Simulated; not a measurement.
# Al4Tb2Ge2Ni, PBE: a self-consistent calculation at fixed positions

Program: an electronic-structure code (development build), plane waves with its own PAW datasets. The cell is disordered. It was generated, and needn't be a real material.

## Input

Lengths are in Å, energies in eV and positions fractional. Keys for the starting density, mixing and convergence are left out.

```yaml
crystal:
  lattice:
    - [5.612546, -1.314316, 0.032865]
    - [0.482658, 5.657159, 0.238205]
    - [-0.10559, -0.146765, 5.443973]
  atoms:
    - { symbol: Al, position: [0.420441, 0.915131, 0.978324] }
    - { symbol: Al, position: [0.528248, 0.723594, 0.39137] }
    - { symbol: Al, position: [0.791889, 0.445033, 0.250156] }
    - { symbol: Al, position: [0.788734, 0.259704, 0.723092] }
    - { symbol: Tb, position: [0.200349, 0.049538, 0.520602] }
    - { symbol: Tb, position: [0.307961, 0.398738, 0.016994] }
    - { symbol: Ge, position: [0.116682, 0.537669, 0.547466] }
    - { symbol: Ge, position: [0.812431, 0.016921, 0.167561] }
    - { symbol: Ni, position: [0.775165, 0.806631, 0.767242] }
kpoints:
  mp_grid: { grid: [3, 3, 4], shift: [0.0, 0.5, 0.0] }
magnetization:
  spin_polarized: false
scf:
  occupations: { method: fermi_dirac }
  lower_state_search: "off"
hamiltonian:
  pseudopotentials: { kind: paw }
  xc: pbe
basis:
  ecutwfc: 420
```

## Result

- Free energy: -36457.5896 eV per cell, -4050.8433 eV per atom (its zero depends on the PAW datasets)
- Energy extrapolated to zero smearing: -36456.7894 eV per cell
- Valence electrons: 96
- k-points at the start of the run: 19
- Spin: not polarised

Electrons near each atom are the smooth valence density's integral over a sphere (radii in Å: Al 1.40, Tb 1.40, Ge 1.40, Ni 1.38). The spheres may overlap, only waves up to 11 Å⁻¹ are summed, and the values aren't ionic charges.

| Atom | Electrons |
|---|---|
| Al 1 | 2.24 |
| Al 2 | 2.36 |
| Al 3 | 2.21 |
| Al 4 | 2.08 |
| Tb 5 | 16.98 |
| Tb 6 | 16.97 |
| Ge 7 | 13.18 |
| Ge 8 | 13.10 |
| Ni 9 | 17.50 |

Long-wave Fourier components of the smooth valence density, as its integral over the cell times exp(-iG·r), in electrons:

| h k l | d, Å | Re | Im |
|---|---|---|---|
| 1 0 0 | 5.704 | 13.1 | -7.83 |
| 0 1 0 | 5.623 | 7.82 | 2.94 |
| 0 0 1 | 5.446 | -3.77 | 8.71 |
| 1 -1 0 | 4.328 | 26.1 | 16.1 |
| 1 0 -1 | 3.949 | -11.7 | 10.3 |
| 0 1 1 | 3.937 | -21.5 | -8.85 |
| 1 0 1 | 3.929 | -18.2 | 15.8 |
| 0 1 -1 | 3.888 | 8.17 | -2.35 |
| 1 1 0 | 3.744 | -17.0 | 22.0 |
| 1 -1 -1 | 3.411 | 7.99 | 8.92 |
| 1 -1 1 | 3.366 | 20.1 | 24.9 |
| 1 1 1 | 3.092 | 3.17 | 3.35 |
| 1 1 -1 | 3.078 | 2.42 | 37.4 |
| 2 0 0 | 2.852 | -35.7 | 2.74 |

This state isn't known to be the ground state.
